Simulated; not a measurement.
# Ca2Ni8Si2, r2SCAN: a self-consistent calculation at fixed positions

Program: an electronic-structure code (development build), plane waves with its own PAW datasets. The cell is a known structure type with other elements put in, then strained and with its atoms displaced. It was generated, and needn't be a real material.

## Input

Lengths are in Å, energies in eV and positions fractional. Keys for the starting density, mixing and convergence are left out.

```yaml
crystal:
  lattice:
    - [2.680333, 4.604122, 0.024529]
    - [-2.601223, 4.558447, 0.032702]
    - [-0.011042, 0.044639, 7.212045]
  atoms:
    - { symbol: Ca, position: [0.997063, 0.00721, 0.502398] }
    - { symbol: Ni, position: [0.500316, 0.512888, 0.204914] }
    - { symbol: Ni, position: [0.483996, 0.000111, 0.202589] }
    - { symbol: Ni, position: [0.003274, 0.499596, 0.207628] }
    - { symbol: Ni, position: [0.983464, 0.519087, 0.795889] }
    - { symbol: Ni, position: [0.503319, 0.003594, 0.797777] }
    - { symbol: Ni, position: [0.511799, 0.504645, 0.795143] }
    - { symbol: Ni, position: [0.343582, 0.340438, 0.506168] }
    - { symbol: Ni, position: [0.666093, 0.659567, 0.494016] }
    - { symbol: Ca, position: [0.010638, 0.984566, 0.006212] }
    - { symbol: Si, position: [0.31766, 0.33945, 0.010283] }
    - { symbol: Si, position: [0.672775, 0.663121, 0.000531] }
kpoints:
  mp_grid: { grid: [4, 4, 3], shift: [0.5, 0.0, 0.5] }
magnetization:
  spin_polarized: false
scf:
  occupations: { method: fermi_dirac }
  lower_state_search: "off"
hamiltonian:
  pseudopotentials: { kind: paw }
  xc: r2scan
basis:
  ecutwfc: 500
```

## Result

- Free energy: -51685.6363 eV per cell, -4307.1364 eV per atom (its zero depends on the PAW datasets)
- Energy extrapolated to zero smearing: -51685.5014 eV per cell
- Valence electrons: 172
- k-points at the start of the run: 24
- Spin: not polarised

Electrons near each atom are the smooth valence density's integral over a sphere (radii in Å: Ca 1.40, Ni 1.38, Si 1.40). The spheres may overlap, only waves up to 11 Å⁻¹ are summed, and the values aren't ionic charges.

| Atom | Electrons |
|---|---|
| Ca 1 | 8.33 |
| Ni 2 | 18.08 |
| Ni 3 | 18.12 |
| Ni 4 | 18.13 |
| Ni 5 | 18.05 |
| Ni 6 | 18.02 |
| Ni 7 | 18.00 |
| Ni 8 | 17.40 |
| Ni 9 | 17.45 |
| Ca 10 | 8.61 |
| Si 11 | 4.78 |
| Si 12 | 5.04 |

Long-wave Fourier components of the smooth valence density, as its integral over the cell times exp(-iG·r), in electrons:

| h k l | d, Å | Re | Im |
|---|---|---|---|
| 0 0 1 | 7.212 | 1.32 | -0.53 |
| 1 0 0 | 4.610 | -35.7 | 1.35 |
| 1 1 0 | 4.580 | -33.1 | -2.93 |
| 0 1 0 | 4.541 | -36.2 | 3.65 |
| 1 0 1 | 3.890 | 1.44 | -1.11 |
| 1 1 1 | 3.889 | -0.46 | -1.01 |
| 1 0 -1 | 3.878 | 9.02 | -0.45 |
| 0 1 1 | 3.858 | 6.66 | 1.91 |
| 1 1 -1 | 3.845 | 4.91 | -0.91 |
| 0 1 -1 | 3.827 | 6.28 | 1.81 |
| 0 0 2 | 3.606 | -28.5 | -0.37 |
| 1 1 2 | 2.851 | 21.5 | 1.53 |
| 1 0 2 | 2.845 | 13.4 | -0.81 |
| 0 1 2 | 2.836 | 16.1 | -2.90 |

This state isn't known to be the ground state.
